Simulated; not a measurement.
# ClGeO3, PBEsol: a self-consistent calculation at fixed positions

Program: an electronic-structure code (development build), plane waves with its own PAW datasets. The cell is a known structure type with other elements put in, at an estimated volume. It was generated, and needn't be a real material.

## Input

Lengths are in Å, energies in eV and positions fractional. Keys for the starting density, mixing and convergence are left out.

```yaml
crystal:
  lattice:
    - [3.685353, 0.0, 0.0]
    - [0.0, 3.685353, 0.0]
    - [0.0, 0.0, 3.685353]
  atoms:
    - { symbol: Cl, position: [0.0, 0.0, 0.0] }
    - { symbol: Ge, position: [0.5, 0.5, 0.5] }
    - { symbol: O, position: [0.0, 0.5, 0.5] }
    - { symbol: O, position: [0.5, 0.0, 0.5] }
    - { symbol: O, position: [0.5, 0.5, 0.0] }
kpoints:
  mp_grid: { grid: [5, 5, 5], shift: [0.5, 0.5, 0.5] }
magnetization:
  spin_polarized: false
scf:
  occupations: { method: methfessel_paxton, width: 0.1212 }
  lower_state_search: "off"
hamiltonian:
  pseudopotentials: { kind: paw }
  xc: pbesol
basis:
  ecutwfc: 420
```

## Result

- Free energy: -6990.2032 eV per cell, -1398.0406 eV per atom (its zero depends on the PAW datasets)
- Energy extrapolated to zero smearing: -6990.2047 eV per cell
- Valence electrons: 39
- k-points at the start of the run: 10
- Spin: not polarised

Electrons near each atom are the smooth valence density's integral over a sphere (radii in Å: Cl 1.28, Ge 1.40, O 0.95). The spheres may overlap, only waves up to 11 Å⁻¹ are summed, and the values aren't ionic charges.

| Atom | Electrons |
|---|---|
| Cl 1 | 5.82 |
| Ge 2 | 14.99 |
| O 3 | 5.67 |
| O 4 | 5.67 |
| O 5 | 5.67 |

Long-wave Fourier components of the smooth valence density, as its integral over the cell times exp(-iG·r), in electrons:

| h k l | d, Å | Re | Im |
|---|---|---|---|
| 0 0 1 | 3.685 | -11.1 | 0.00 |
| 0 1 0 | 3.685 | -11.1 | 0.00 |
| 1 0 0 | 3.685 | -11.1 | 0.00 |
| 0 1 1 | 2.606 | 7.38 | 0.00 |
| 0 1 -1 | 2.606 | 7.38 | 0.00 |
| 1 0 1 | 2.606 | 7.38 | 0.00 |
| 1 0 -1 | 2.606 | 7.38 | 0.00 |
| 1 1 0 | 2.606 | 7.38 | 0.00 |
| 1 -1 0 | 2.606 | 7.38 | 0.00 |
| 1 1 1 | 2.128 | 3.68 | 0.00 |
| 1 1 -1 | 2.128 | 3.68 | 0.00 |
| 1 -1 1 | 2.128 | 3.68 | 0.00 |
| 1 -1 -1 | 2.128 | 3.68 | 0.00 |
| 0 0 2 | 1.843 | 15.8 | 0.00 |

This state isn't known to be the ground state.
